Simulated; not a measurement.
# Dy2In2S4O2, r2SCAN: a self-consistent calculation at fixed positions

Program: an electronic-structure code (development build), plane waves with its own PAW datasets. The cell is a known structure type with other elements put in, then strained and with its atoms displaced. It was generated, and needn't be a real material.

## Input

Lengths are in Å, energies in eV and positions fractional. Keys for the starting density, mixing and convergence are left out.

```yaml
crystal:
  lattice:
    - [3.980033, 0.027733, -0.005018]
    - [0.027775, 4.033339, 0.054821]
    - [-0.015998, 0.174525, 12.680668]
  atoms:
    - { symbol: Dy, position: [0.221925, 0.250083, 0.102275] }
    - { symbol: Dy, position: [0.760108, 0.735888, 0.899743] }
    - { symbol: In, position: [0.266548, 0.247567, 0.600713] }
    - { symbol: In, position: [0.725369, 0.771895, 0.394151] }
    - { symbol: S, position: [0.252441, 0.254819, 0.403922] }
    - { symbol: S, position: [0.767128, 0.753184, 0.594592] }
    - { symbol: S, position: [0.265292, 0.247991, 0.800494] }
    - { symbol: S, position: [0.777217, 0.780259, 0.20113] }
    - { symbol: O, position: [0.758982, 0.274182, 0.99643] }
    - { symbol: O, position: [0.239725, 0.722933, 0.99944] }
kpoints:
  mp_grid: { grid: [5, 5, 2], shift: [0.0, 0.0, 0.0] }
magnetization:
  spin_polarized: false
scf:
  occupations: { method: fermi_dirac, width: 0.011 }
  lower_state_search: standard
hamiltonian:
  pseudopotentials: { kind: paw }
  xc: r2scan
basis:
  ecutwfc: 500
```

## Result

- Free energy: -37223.9207 eV per cell, -3722.3921 eV per atom (its zero depends on the PAW datasets)
- Energy extrapolated to zero smearing: -37223.9085 eV per cell
- Valence electrons: 102
- k-points at the start of the run: 26
- Spin: not polarised

Electrons near each atom are the smooth valence density's integral over a sphere (radii in Å: Dy 1.40, In 1.40, S 1.32, O 0.95). The spheres may overlap, only waves up to 11 Å⁻¹ are summed, and the values aren't ionic charges.

| Atom | Electrons |
|---|---|
| Dy 1 | 17.69 |
| Dy 2 | 17.71 |
| In 3 | 11.33 |
| In 4 | 11.35 |
| S 5 | 5.35 |
| S 6 | 5.32 |
| S 7 | 5.27 |
| S 8 | 5.32 |
| O 9 | 5.67 |
| O 10 | 5.66 |

Long-wave Fourier components of the smooth valence density, as its integral over the cell times exp(-iG·r), in electrons:

| h k l | d, Å | Re | Im |
|---|---|---|---|
| 0 0 1 | 12.677 | 17.2 | -0.41 |
| 0 0 2 | 6.338 | 23.1 | 0.48 |
| 0 0 3 | 4.226 | 2.75 | 1.05 |
| 0 1 0 | 4.032 | -0.88 | -0.24 |
| 1 0 0 | 3.980 | 2.44 | 0.07 |
| 0 1 1 | 3.873 | -7.00 | -1.79 |
| 0 1 -1 | 3.812 | -0.11 | 2.19 |
| 1 0 -1 | 3.800 | 8.59 | 1.80 |
| 1 0 1 | 3.794 | 1.48 | -0.94 |
| 0 1 2 | 3.445 | -34.4 | -0.85 |
| 1 0 -2 | 3.375 | 32.9 | 2.61 |
| 1 0 2 | 3.366 | -31.1 | -2.82 |
| 0 1 -2 | 3.361 | 29.6 | 0.51 |
| 0 0 4 | 3.169 | -27.7 | 0.05 |

This state isn't known to be the ground state.
